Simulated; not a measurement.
# ZrRh, PBE with spin-orbit coupling: a self-consistent calculation at fixed positions

Program: an electronic-structure code (development build), plane waves with its own PAW datasets. The cell matches entry 1523579 of the Crystallography Open Database, at 0.999 times its volume per atom.

## Input

Lengths are in Å, energies in eV and positions fractional. Keys for the starting density, mixing and convergence are left out.

```yaml
crystal:
  lattice:
    - [3.29437471, 0.0, 0.0]
    - [0.0, 3.29437471, 0.0]
    - [0.0, 0.0, 3.29437471]
  atoms:
    - { symbol: Zr, position: [0.5, 0.5, 0.5] }
    - { symbol: Rh, position: [0.0, 0.0, 0.0], spin: 1, spin_axis: [0.0, 0.0, 1.0] }
kpoints:
  mp_grid: { grid: [6, 6, 6], shift: [0.0, 0.0, 0.0] }
magnetization:
  noncollinear: true
  spin_orbit: true
scf:
  occupations: { method: fermi_dirac }
hamiltonian:
  pseudopotentials: { kind: paw_fr }
  xc: pbe
basis:
  ecutwfc: 420
```

## Result

- Free energy: -10590.9405 eV per cell, -5295.4702 eV per atom (its zero depends on the PAW datasets)
- Energy extrapolated to zero smearing: -10590.9120 eV per cell
- Valence electrons: 29
- k-points at the start of the run: 40
- Spin: spinor wavefunctions, with every site's spin moment under 0.01 μB

Electrons near each atom are the smooth valence density's integral over a sphere (radii in Å: Zr 1.40, Rh 1.40). The spheres may overlap, only waves up to 11 Å⁻¹ are summed, and the values aren't ionic charges.

| Atom | Electrons |
|---|---|
| Zr 1 | 10.07 |
| Rh 2 | 16.35 |

Long-wave Fourier components of the smooth valence density, as its integral over the cell times exp(-iG·r), in electrons:

| h k l | d, Å | Re | Im |
|---|---|---|---|
| 0 0 1 | 3.294 | 5.02 | 0.00 |
| 0 1 0 | 3.294 | 5.02 | 0.00 |
| 1 0 0 | 3.294 | 5.02 | 0.00 |
| 0 1 1 | 2.329 | 12.3 | 0.00 |
| 0 1 -1 | 2.329 | 12.3 | 0.00 |
| 1 0 1 | 2.329 | 12.3 | 0.00 |
| 1 0 -1 | 2.329 | 12.3 | 0.00 |
| 1 1 0 | 2.329 | 12.3 | 0.00 |
| 1 -1 0 | 2.329 | 12.3 | 0.00 |
| 1 1 1 | 1.902 | 3.20 | 0.00 |
| 1 1 -1 | 1.902 | 3.20 | 0.00 |
| 1 -1 1 | 1.902 | 3.20 | 0.00 |
| 1 -1 -1 | 1.902 | 3.20 | 0.00 |
| 0 0 2 | 1.647 | 6.62 | 0.00 |

This state isn't known to be the ground state.
